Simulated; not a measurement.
# Rh2SmGe2, r2SCAN: a self-consistent calculation at fixed positions

Program: an electronic-structure code (development build), plane waves with its own PAW datasets. The cell matches entry 1538020 of the Crystallography Open Database, at 0.961 times its volume per atom.

## Input

Lengths are in Å, energies in eV and positions fractional. Keys for the starting density, mixing and convergence are left out.

```yaml
crystal:
  lattice:
    - [-2.03511855, 2.03511855, 5.08409616]
    - [2.03511855, -2.03511855, 5.08409616]
    - [2.03511855, 2.03511855, -5.08409616]
  atoms:
    - { symbol: Rh, position: [0.75, 0.25, 0.5] }
    - { symbol: Rh, position: [0.25, 0.75, 0.5] }
    - { symbol: Sm, position: [0.0, 0.0, 0.0] }
    - { symbol: Ge, position: [0.375, 0.375, 0.0] }
    - { symbol: Ge, position: [0.625, 0.625, 0.0] }
  symmetry: { detect: false, time_reversal: true }
kpoints:
  mp_grid: { grid: [5, 5, 6], shift: [0.5, 0.5, 0.5] }
magnetization:
  spin_polarized: true
scf:
  occupations: { method: fermi_dirac, width: 0.0101 }
  lower_state_search: "off"
hamiltonian:
  pseudopotentials: { kind: paw }
  xc: r2scan
basis:
  ecutwfc: 500
```

## Result

- Free energy: -29698.9611 eV per cell, -5939.7922 eV per atom (its zero depends on the PAW datasets)
- Energy extrapolated to zero smearing: -29698.9605 eV per cell
- Valence electrons: 78
- k-points at the start of the run: 75
- Spin: collinear
- Total spin moment of the cell: about 5.8 μB

Electrons near each atom are the smooth valence density's integral over a sphere (radii in Å: Rh 1.40, Sm 1.40, Ge 1.40). The spheres may overlap, only waves up to 11 Å⁻¹ are summed, and the values aren't ionic charges. The spin moments are the program's own, from other spheres that don't overlap.

| Atom | Electrons | Spin moment, μB |
|---|---|---|
| Rh 1 | 16.64 | 0.00 |
| Rh 2 | 16.64 | 0.00 |
| Sm 3 | 13.81 | 5.54 |
| Ge 4 | 13.59 | -0.01 |
| Ge 5 | 13.59 | -0.01 |

Long-wave Fourier components of the smooth valence density, as its integral over the cell times exp(-iG·r), in electrons:

| h k l | d, Å | Re | Im |
|---|---|---|---|
| 1 1 -1 | 5.084 | -16.2 | 0.00 |
| 0 1 0 | 3.779 | -4.83 | 0.00 |
| 0 1 -1 | 3.779 | -4.83 | 0.00 |
| 1 0 0 | 3.779 | -4.83 | 0.00 |
| 1 0 -1 | 3.779 | -4.83 | 0.00 |
| 0 0 1 | 2.878 | 6.50 | 0.00 |
| 1 -1 0 | 2.878 | 6.50 | 0.00 |
| 1 2 -2 | 2.605 | 20.0 | 0.00 |
| 1 2 -1 | 2.605 | 20.0 | 0.00 |
| 2 1 -2 | 2.605 | 20.0 | 0.00 |
| 2 1 -1 | 2.605 | 20.0 | 0.00 |
| 2 2 -2 | 2.542 | 7.87 | 0.00 |
| 0 2 -1 | 2.505 | 25.1 | 0.00 |
| 1 1 0 | 2.505 | 25.1 | 0.00 |

This state isn't known to be the ground state. An open f shell has many self-consistent states, and a run often ends in a higher one.
